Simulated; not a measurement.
# Cl8Pd2Ag4, PBE: a self-consistent calculation at fixed positions

Program: an electronic-structure code (development build), plane waves with its own PAW datasets. The cell is disordered. It was generated, and needn't be a real material.

## Input

Lengths are in Å, energies in eV and positions fractional. Keys for the starting density, mixing and convergence are left out.

```yaml
crystal:
  lattice:
    - [6.650684, 1.305383, -1.044582]
    - [1.014637, 6.877891, -0.866296]
    - [-0.327779, -0.044361, 8.10444]
  atoms:
    - { symbol: Cl, position: [0.654489, 0.472527, 0.405407] }
    - { symbol: Cl, position: [0.079018, 0.372335, 0.018322] }
    - { symbol: Cl, position: [0.331479, 0.339234, 0.792912] }
    - { symbol: Cl, position: [0.54483, 0.589793, 0.747153] }
    - { symbol: Pd, position: [0.650838, 0.957774, 0.896457] }
    - { symbol: Pd, position: [0.065969, 0.228286, 0.34111] }
    - { symbol: Ag, position: [0.93886, 0.640254, 0.648167] }
    - { symbol: Ag, position: [0.089256, 0.051641, 0.688019] }
    - { symbol: Ag, position: [0.594055, 0.13909, 0.53489] }
    - { symbol: Ag, position: [0.392173, 0.602439, 0.091639] }
    - { symbol: Cl, position: [0.442269, 0.013508, 0.182779] }
    - { symbol: Cl, position: [0.241686, 0.545942, 0.405403] }
    - { symbol: Cl, position: [0.062477, 0.992741, 0.028609] }
    - { symbol: Cl, position: [0.382466, 0.843174, 0.438205] }
kpoints:
  mp_grid: { grid: [3, 3, 3], shift: [0.0, 0.0, 0.0] }
magnetization:
  spin_polarized: false
scf:
  occupations: { method: fermi_dirac }
  lower_state_search: "off"
hamiltonian:
  pseudopotentials: { kind: paw }
  xc: pbe
basis:
  ecutwfc: 420
```

## Result

- Free energy: -52939.6352 eV per cell, -3781.4025 eV per atom (its zero depends on the PAW datasets)
- Energy extrapolated to zero smearing: -52939.4060 eV per cell
- Valence electrons: 168
- k-points at the start of the run: 14
- Spin: not polarised

Electrons near each atom are the smooth valence density's integral over a sphere (radii in Å: Cl 1.28, Pd 1.40, Ag 1.40). The spheres may overlap, only waves up to 11 Å⁻¹ are summed, and the values aren't ionic charges.

| Atom | Electrons |
|---|---|
| Cl 1 | 6.12 |
| Cl 2 | 6.06 |
| Cl 3 | 6.08 |
| Cl 4 | 6.07 |
| Pd 5 | 16.76 |
| Pd 6 | 16.77 |
| Ag 7 | 17.72 |
| Ag 8 | 17.72 |
| Ag 9 | 17.74 |
| Ag 10 | 17.72 |
| Cl 11 | 6.09 |
| Cl 12 | 6.08 |
| Cl 13 | 6.08 |
| Cl 14 | 6.08 |

Long-wave Fourier components of the smooth valence density, as its integral over the cell times exp(-iG·r), in electrons:

| h k l | d, Å | Re | Im |
|---|---|---|---|
| 0 0 1 | 7.938 | -15.1 | 16.2 |
| 0 1 0 | 6.555 | 11.5 | -7.60 |
| 1 0 0 | 6.354 | -2.84 | -13.1 |
| 1 1 0 | 5.570 | -4.05 | -1.71 |
| 1 0 -1 | 5.390 | 5.56 | -17.3 |
| 0 1 -1 | 5.249 | 8.76 | 2.01 |
| 1 1 -1 | 5.061 | 24.1 | 13.8 |
| 0 1 1 | 4.880 | -10.5 | 30.2 |
| 1 0 1 | 4.620 | -30.6 | 2.90 |
| 1 1 1 | 4.183 | -13.2 | -10.2 |
| 0 0 2 | 3.969 | 6.55 | -10.6 |
| 1 -1 0 | 3.957 | 5.52 | 20.5 |
| 1 0 -2 | 3.632 | -13.2 | 16.2 |
| 1 -1 -1 | 3.619 | -9.71 | 20.3 |

This state isn't known to be the ground state.
